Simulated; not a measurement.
# Sb2Na2, PBE: a self-consistent calculation at fixed positions

Program: an electronic-structure code (development build), plane waves with its own PAW datasets. The cell is a known structure type with other elements put in, at an estimated volume. It was generated, and needn't be a real material.

## Input

Lengths are in Å, energies in eV and positions fractional. Keys for the starting density, mixing and convergence are left out.

```yaml
crystal:
  lattice:
    - [0.0, 3.693131, 3.693131]
    - [3.693131, 0.0, 3.693131]
    - [3.693131, 3.693131, 0.0]
  atoms:
    - { symbol: Sb, position: [0.5, 0.5, 0.5] }
    - { symbol: Sb, position: [0.75, 0.75, 0.75] }
    - { symbol: Na, position: [0.0, 0.0, 0.0] }
    - { symbol: Na, position: [0.25, 0.25, 0.25] }
kpoints:
  mp_grid: { grid: [4, 4, 4], shift: [0.0, 0.0, 0.0] }
magnetization:
  spin_polarized: false
scf:
  occupations: { method: fermi_dirac }
  lower_state_search: "off"
hamiltonian:
  pseudopotentials: { kind: paw }
  xc: pbe
basis:
  ecutwfc: 420
```

## Result

- Free energy: -15942.1741 eV per cell, -3985.5435 eV per atom (its zero depends on the PAW datasets)
- Energy extrapolated to zero smearing: -15942.1434 eV per cell
- Valence electrons: 48
- k-points at the start of the run: 8
- Spin: not polarised

Electrons near each atom are the smooth valence density's integral over a sphere (radii in Å: Sb 1.40, Na 1.40). The spheres may overlap, only waves up to 11 Å⁻¹ are summed, and the values aren't ionic charges.

| Atom | Electrons |
|---|---|
| Sb 1 | 13.04 |
| Sb 2 | 13.04 |
| Na 3 | 8.31 |
| Na 4 | 8.31 |

Long-wave Fourier components of the smooth valence density, as its integral over the cell times exp(-iG·r), in electrons:

| h k l | d, Å | Re | Im |
|---|---|---|---|
| 0 0 1 | 4.264 | -3.78 | 3.78 |
| 0 1 0 | 4.264 | -3.78 | 3.78 |
| 1 0 0 | 4.264 | -3.78 | 3.78 |
| 1 1 1 | 4.264 | -3.78 | -3.78 |
| 0 1 -1 | 2.611 | 28.1 | 0.00 |
| 1 0 -1 | 2.611 | 28.1 | 0.00 |
| 1 1 2 | 2.611 | 28.1 | 0.00 |
| 1 2 1 | 2.611 | 28.1 | 0.00 |
| 1 -1 0 | 2.611 | 28.1 | 0.00 |
| 2 1 1 | 2.611 | 28.1 | 0.00 |
| 0 1 2 | 2.227 | -0.87 | -0.87 |
| 0 2 1 | 2.227 | -0.87 | -0.87 |
| 1 0 2 | 2.227 | -0.87 | -0.87 |
| 1 1 -1 | 2.227 | -0.87 | 0.87 |

This state isn't known to be the ground state.
